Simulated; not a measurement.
# K2Ag2Eu2, PBE with spin-orbit coupling: a self-consistent calculation at fixed positions

Program: an electronic-structure code (development build), plane waves with its own PAW datasets. The cell is a known structure type with other elements put in, at an estimated volume. It was generated, and needn't be a real material.

## Input

Lengths are in Å, energies in eV and positions fractional. Keys for the starting density, mixing and convergence are left out.

```yaml
crystal:
  lattice:
    - [5.074851, 0.0, 0.0]
    - [-2.537425, 4.394954, 0.0]
    - [0.0, 0.0, 8.469184]
  atoms:
    - { symbol: K, position: [0.3333, 0.6667, 0.25] }
    - { symbol: K, position: [0.6666, 0.3333, 0.75] }
    - { symbol: Ag, position: [0.3333, 0.6667, 0.75] }
    - { symbol: Ag, position: [0.6666, 0.3333, 0.25] }
    - { symbol: Eu, position: [0.0, 0.0, 0.0], spin: 7, spin_axis: [-0.46787, -0.55995, -0.68378] }
    - { symbol: Eu, position: [0.0, 0.0, 0.5], spin: 7, spin_axis: [-0.46787, -0.55995, -0.68378] }
kpoints:
  mp_grid: { grid: [4, 4, 2], shift: [0.0, 0.0, 0.0] }
magnetization:
  noncollinear: true
  spin_orbit: true
scf:
  occupations: { method: fermi_dirac }
hamiltonian:
  pseudopotentials: { kind: paw_fr }
  xc: pbe
basis:
  ecutwfc: 420
```

## Result

- Free energy: -35811.2668 eV per cell, -5968.5445 eV per atom (its zero depends on the PAW datasets)
- Energy extrapolated to zero smearing: -35811.1546 eV per cell
- Valence electrons: 90
- k-points at the start of the run: 32
- Spin: spinor wavefunctions
- Total spin moment of the cell: about (-9.5, -11.4, 0.5) μB

Electrons near each atom are the smooth valence density's integral over a sphere (radii in Å: K 1.40, Ag 1.40, Eu 1.40). The spheres may overlap, only waves up to 11 Å⁻¹ are summed, and the values aren't ionic charges. The spin moments are the program's own, under a smooth weight round each atom that overlaps its neighbours', so an atom can show some of a neighbour's spin and they needn't add up to the total.

| Atom | Electrons | Spin moment (x, y, z), μB |
|---|---|---|
| K 1 | 7.98 | -0.02, -0.02, 0.00 |
| K 2 | 7.98 | -0.02, -0.02, 0.00 |
| Ag 3 | 18.04 | -0.01, -0.01, 0.00 |
| Ag 4 | 18.04 | -0.01, -0.01, 0.00 |
| Eu 5 | 14.75 | -4.14, -4.99, 0.21 |
| Eu 6 | 14.75 | -4.14, -4.99, 0.21 |

Long-wave Fourier components of the smooth valence density, as its integral over the cell times exp(-iG·r), in electrons:

| h k l | d, Å | Re | Im |
|---|---|---|---|
| 0 1 0 | 4.395 | 2.93 | 0.00 |
| 1 0 0 | 4.395 | 2.92 | -0.01 |
| 1 -1 0 | 4.395 | 2.92 | -0.01 |
| 0 0 2 | 4.235 | -18.9 | 0.00 |
| 0 1 1 | 3.901 | -15.1 | 0.00 |
| 0 1 -1 | 3.901 | 15.1 | 0.00 |
| 1 0 1 | 3.901 | 15.1 | 0.00 |
| 1 0 -1 | 3.901 | -15.1 | 0.00 |
| 1 -1 1 | 3.901 | -15.1 | 0.00 |
| 1 -1 -1 | 3.901 | 15.1 | 0.00 |
| 0 1 2 | 3.049 | 37.5 | 0.00 |
| 0 1 -2 | 3.049 | 37.5 | 0.00 |
| 1 0 2 | 3.049 | 37.5 | 0.01 |
| 1 0 -2 | 3.049 | 37.5 | 0.01 |

This state isn't known to be the ground state.
